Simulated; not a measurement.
# CuNd, r2SCAN: a self-consistent calculation at fixed positions

Program: an electronic-structure code (development build), plane waves with its own PAW datasets. The cell is a known structure type with other elements put in, at an estimated volume. It was generated, and needn't be a real material.

## Input

Lengths are in Å, energies in eV and positions fractional. Keys for the starting density, mixing and convergence are left out.

```yaml
crystal:
  lattice:
    - [3.539004, 0.0, 0.0]
    - [0.0, 3.539004, 0.0]
    - [0.0, 0.0, 3.539004]
  atoms:
    - { symbol: Cu, position: [0.0, 0.0, 0.0] }
    - { symbol: Nd, position: [0.5, 0.5, 0.5] }
kpoints:
  mp_grid: { grid: [5, 5, 5], shift: [0.5, 0.5, 0.5] }
magnetization:
  spin_polarized: false
scf:
  occupations: { method: fermi_dirac, width: 0.0187 }
  lower_state_search: "off"
hamiltonian:
  pseudopotentials: { kind: paw }
  xc: r2scan
basis:
  ecutwfc: 500
```

## Result

- Free energy: -13973.4468 eV per cell, -6986.7234 eV per atom (its zero depends on the PAW datasets)
- Energy extrapolated to zero smearing: -13973.4353 eV per cell
- Valence electrons: 33
- k-points at the start of the run: 10
- Spin: not polarised

Electrons near each atom are the smooth valence density's integral over a sphere (radii in Å: Cu 1.40, Nd 1.40). The spheres may overlap, only waves up to 11 Å⁻¹ are summed, and the values aren't ionic charges.

| Atom | Electrons |
|---|---|
| Cu 1 | 18.52 |
| Nd 2 | 11.62 |

Long-wave Fourier components of the smooth valence density, as the integral over the cell of the density times exp(-iG·r), in electrons:

| h k l | d, Å | Re | Im |
|---|---|---|---|
| 0 0 1 | 3.539 | 7.81 | 0.00 |
| 0 1 0 | 3.539 | 7.81 | 0.00 |
| 1 0 0 | 3.539 | 7.81 | 0.00 |
| 0 1 1 | 2.502 | 18.3 | 0.00 |
| 0 1 -1 | 2.502 | 18.3 | 0.00 |
| 1 0 1 | 2.502 | 18.3 | 0.00 |
| 1 0 -1 | 2.502 | 18.3 | 0.00 |
| 1 1 0 | 2.502 | 18.3 | 0.00 |
| 1 -1 0 | 2.502 | 18.3 | 0.00 |
| 1 1 1 | 2.043 | 8.03 | 0.00 |
| 1 1 -1 | 2.043 | 8.03 | 0.00 |
| 1 -1 1 | 2.043 | 8.03 | 0.00 |
| 1 -1 -1 | 2.043 | 8.03 | 0.00 |
| 0 0 2 | 1.770 | 12.3 | 0.00 |

A later search on this cell and these settings reached a state 128 meV per atom lower, so the state above isn't the ground state. Spin polarisation was switched off, and a magnetic state may lie much lower.
